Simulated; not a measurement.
# MnF, PBE: a self-consistent calculation at fixed positions

Program: an electronic-structure code (development build), plane waves with its own PAW datasets. The cell is a known structure type with other elements put in, then strained and with its atoms displaced. It was generated, and needn't be a real material.

## Input

Lengths are in Å, energies in eV and positions fractional. Keys for the starting density, mixing and convergence are left out.

```yaml
crystal:
  lattice:
    - [4.3e-05, 2.129414, 2.128067]
    - [2.130697, -0.001645, 2.129756]
    - [2.129233, 2.129639, -0.000181]
  atoms:
    - { symbol: Mn, position: [0.00959, 0.931535, 0.035254] }
    - { symbol: F, position: [0.454399, 0.570768, 0.508432] }
kpoints:
  mp_grid: { grid: [7, 7, 7], shift: [0.0, 0.0, 0.0] }
magnetization:
  spin_polarized: false
scf:
  occupations: { method: fermi_dirac }
  lower_state_search: "off"
hamiltonian:
  pseudopotentials: { kind: paw }
  xc: pbe
basis:
  ecutwfc: 420
```

## Result

- Free energy: -4703.4156 eV per cell, -2351.7078 eV per atom (its zero depends on the PAW datasets)
- Energy extrapolated to zero smearing: -4703.3331 eV per cell
- Valence electrons: 22
- k-points at the start of the run: 172
- Spin: not polarised

Electrons near each atom are the smooth valence density's integral over a sphere (radii in Å: Mn 1.40, F 0.96). The spheres may overlap, only waves up to 11 Å⁻¹ are summed, and the values aren't ionic charges.

| Atom | Electrons |
|---|---|
| Mn 1 | 14.87 |
| F 2 | 6.81 |

Long-wave Fourier components of the smooth valence density, as its integral over the cell times exp(-iG·r), in electrons:

| h k l | d, Å | Re | Im |
|---|---|---|---|
| 0 1 0 | 2.461 | 3.98 | 5.87 |
| 0 0 1 | 2.459 | 4.20 | -1.76 |
| 1 1 1 | 2.459 | 4.41 | 2.36 |
| 1 0 0 | 2.458 | 4.58 | -1.90 |
| 1 0 1 | 2.130 | 11.8 | -1.29 |
| 0 1 1 | 2.130 | 11.6 | -0.30 |
| 1 1 0 | 2.129 | 11.6 | 2.27 |
| 1 -1 0 | 1.507 | 6.71 | -0.70 |
| 0 1 -1 | 1.507 | 6.73 | 2.20 |
| 1 2 1 | 1.506 | 6.60 | 1.27 |
| 1 1 2 | 1.506 | 7.94 | -1.10 |
| 2 1 1 | 1.505 | 8.01 | 0.67 |
| 1 0 -1 | 1.505 | 7.82 | 1.76 |
| 1 -1 1 | 1.285 | 1.45 | -3.79 |

This state isn't known to be the ground state.
